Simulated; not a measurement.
# Pr4As4Ti2, a composed functional: a self-consistent calculation at fixed positions

Program: an electronic-structure code (development build), plane waves with its own PAW datasets. The cell is a slab in vacuum. It was generated, and needn't be a real material.

## Input

Lengths are in Å, energies in eV and positions fractional. Keys for the starting density, mixing and convergence are left out.

```yaml
crystal:
  lattice:
    - [7.398217, 0.0, 0.0]
    - [0.038388, 4.35353, 0.0]
    - [0.0, 0.0, 16.687231]
  atoms:
    - { symbol: Pr, position: [0.682956, 0.48096, 0.013215] }
    - { symbol: Pr, position: [0.163517, 0.47617, 0.081432] }
    - { symbol: Pr, position: [0.330456, 0.491454, 0.290943] }
    - { symbol: Pr, position: [0.829819, 0.516769, 0.230192] }
    - { symbol: As, position: [0.861394, 0.951713, 0.101044] }
    - { symbol: As, position: [0.389127, 0.994449, 0.434587] }
    - { symbol: As, position: [0.110488, 0.043702, 0.201092] }
    - { symbol: As, position: [0.634619, 0.989551, 0.332934] }
    - { symbol: Ti, position: [0.019259, 0.055185, 0.382842] }
    - { symbol: Ti, position: [0.524407, 0.998667, 0.15427] }
kpoints:
  mp_grid: { grid: [3, 4, 1], shift: [0.0, 0.0, 0.0] }
magnetization:
  spin_polarized: false
scf:
  occupations: { method: fermi_dirac }
  lower_state_search: "off"
hamiltonian:
  pseudopotentials: { kind: paw }
  xc: { exchange: b88, correlation: pbe }
basis:
  ecutwfc: 420
```

## Result

- Free energy: -52318.6285 eV per cell, -5231.8629 eV per atom (its zero depends on the PAW datasets)
- Energy extrapolated to zero smearing: -52317.5852 eV per cell
- Valence electrons: 136
- k-points at the start of the run: 7
- Spin: not polarised

Electrons near each atom are the smooth valence density's integral over a sphere (radii in Å: Pr 1.40, As 1.40, Ti 1.40). The spheres may overlap, only waves up to 11 Å⁻¹ are summed, and the values aren't ionic charges.

| Atom | Electrons |
|---|---|
| Pr 1 | 10.44 |
| Pr 2 | 10.47 |
| Pr 3 | 10.40 |
| Pr 4 | 10.48 |
| As 5 | 14.29 |
| As 6 | 13.88 |
| As 7 | 14.24 |
| As 8 | 14.04 |
| Ti 9 | 10.43 |
| Ti 10 | 10.60 |

Long-wave Fourier components of the smooth valence density, as its integral over the cell times exp(-iG·r), in electrons:

| h k l | d, Å | Re | Im |
|---|---|---|---|
| 0 0 1 | 16.687 | 15.2 | -91.1 |
| 0 0 2 | 8.344 | -11.6 | -7.54 |
| 1 0 0 | 7.398 | 0.74 | 4.10 |
| 1 0 1 | 6.763 | 13.7 | 12.0 |
| 1 0 -1 | 6.763 | 12.9 | 20.0 |
| 0 0 3 | 5.562 | 3.32 | -23.6 |
| 1 0 2 | 5.535 | 0.29 | -14.6 |
| 1 0 -2 | 5.535 | -11.7 | 18.7 |
| 1 0 3 | 4.446 | -9.45 | 11.7 |
| 1 0 -3 | 4.446 | -6.90 | 13.1 |
| 0 1 0 | 4.354 | 32.2 | -3.20 |
| 0 1 1 | 4.213 | -21.4 | -23.9 |
| 0 1 -1 | 4.213 | -16.6 | 27.1 |
| 0 0 4 | 4.172 | -13.0 | 0.49 |

This state isn't known to be the ground state.
